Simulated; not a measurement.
# TbN3H6C, r2SCAN: a self-consistent calculation at fixed positions

Program: an electronic-structure code (development build), plane waves with its own PAW datasets. The system is an isolated atom, molecule or cluster in a periodic box.

## Input

Lengths are in Å, energies in eV and positions fractional. Keys for the starting density, mixing and convergence are left out.

```yaml
crystal:
  lattice:
    - [14.152223, 0.0, 0.0]
    - [0.0, 14.152223, 0.0]
    - [0.0, 0.0, 14.152223]
  atoms:
    - { symbol: Tb, position: [0.5, 0.5, 0.5], spin: 6 }
    - { symbol: "N", position: [0.666696354, 0.5, 0.568481665] }
    - { symbol: H, position: [0.665144847, 0.5, 0.640538444] }
    - { symbol: H, position: [0.703472286, 0.441767482, 0.547242754] }
    - { symbol: H, position: [0.703472286, 0.558232518, 0.547242754] }
    - { symbol: "N", position: [0.416651823, 0.644363278, 0.568481665] }
    - { symbol: H, position: [0.417427576, 0.643019633, 0.640538444] }
    - { symbol: H, position: [0.448694697, 0.705328427, 0.547242754] }
    - { symbol: H, position: [0.347833017, 0.647095909, 0.547242754] }
    - { symbol: C, position: [0.409399108, 0.343074652, 0.574440739] }
    - { symbol: "N", position: [0.371490424, 0.277414885, 0.605587789] }
kpoints:
  mp_grid: { grid: [1, 1, 1], shift: [0.0, 0.0, 0.0] }
magnetization:
  spin_polarized: true
scf:
  occupations: { method: gaussian, width: 0.0155 }
hamiltonian:
  pseudopotentials: { kind: paw }
  xc: r2scan
basis:
  ecutwfc: 500
```

## Result

- Free energy: -11458.6057 eV per cell, -1041.6914 eV per atom (its zero depends on the PAW datasets)
- Energy extrapolated to zero smearing: -11458.6057 eV per cell
- Valence electrons: 44
- k-points at the start of the run: 1
- Spin: collinear
- Total spin moment of the cell: about 6.0 μB

Electrons near each atom are the smooth valence density's integral over a sphere (radii in Å: Tb 1.40, N 1.02, H 0.66, C 1.06). The spheres may overlap, only waves up to 11 Å⁻¹ are summed, and the values aren't ionic charges. The spin moments are the program's own, from other spheres that don't overlap.

| Atom | Electrons | Spin moment, μB |
|---|---|---|
| Tb 1 | 16.67 | 5.45 |
| N 2 | 5.49 | 0.00 |
| H 3 | 0.95 | 0.00 |
| H 4 | 0.95 | 0.00 |
| H 5 | 0.95 | 0.00 |
| N 6 | 5.49 | 0.00 |
| H 7 | 0.95 | 0.00 |
| H 8 | 0.95 | 0.00 |
| H 9 | 0.95 | 0.00 |
| C 10 | 4.57 | 0.00 |
| N 11 | 5.25 | 0.00 |

Long-wave Fourier components of the smooth valence density, as its integral over the cell times exp(-iG·r), in electrons:

| h k l | d, Å | Re | Im |
|---|---|---|---|
| 0 0 1 | 14.152 | -39.5 | 11.4 |
| 0 1 0 | 14.152 | -33.3 | -2.25 |
| 1 0 0 | 14.152 | -35.3 | -3.06 |
| 0 1 1 | 10.007 | 32.8 | -5.02 |
| 0 1 -1 | 10.007 | 28.6 | 7.85 |
| 1 0 1 | 10.007 | 34.2 | -5.51 |
| 1 0 -1 | 10.007 | 30.0 | 10.1 |
| 1 1 0 | 10.007 | 24.8 | -1.51 |
| 1 -1 0 | 10.007 | 29.7 | -3.55 |
| 1 1 1 | 8.171 | -24.0 | 4.12 |
| 1 1 -1 | 8.171 | -23.3 | -0.63 |
| 1 -1 1 | 8.171 | -25.0 | 8.62 |
| 1 -1 -1 | 8.171 | -29.1 | -3.01 |
| 0 0 2 | 7.076 | 28.6 | -18.3 |

This state isn't known to be the ground state.
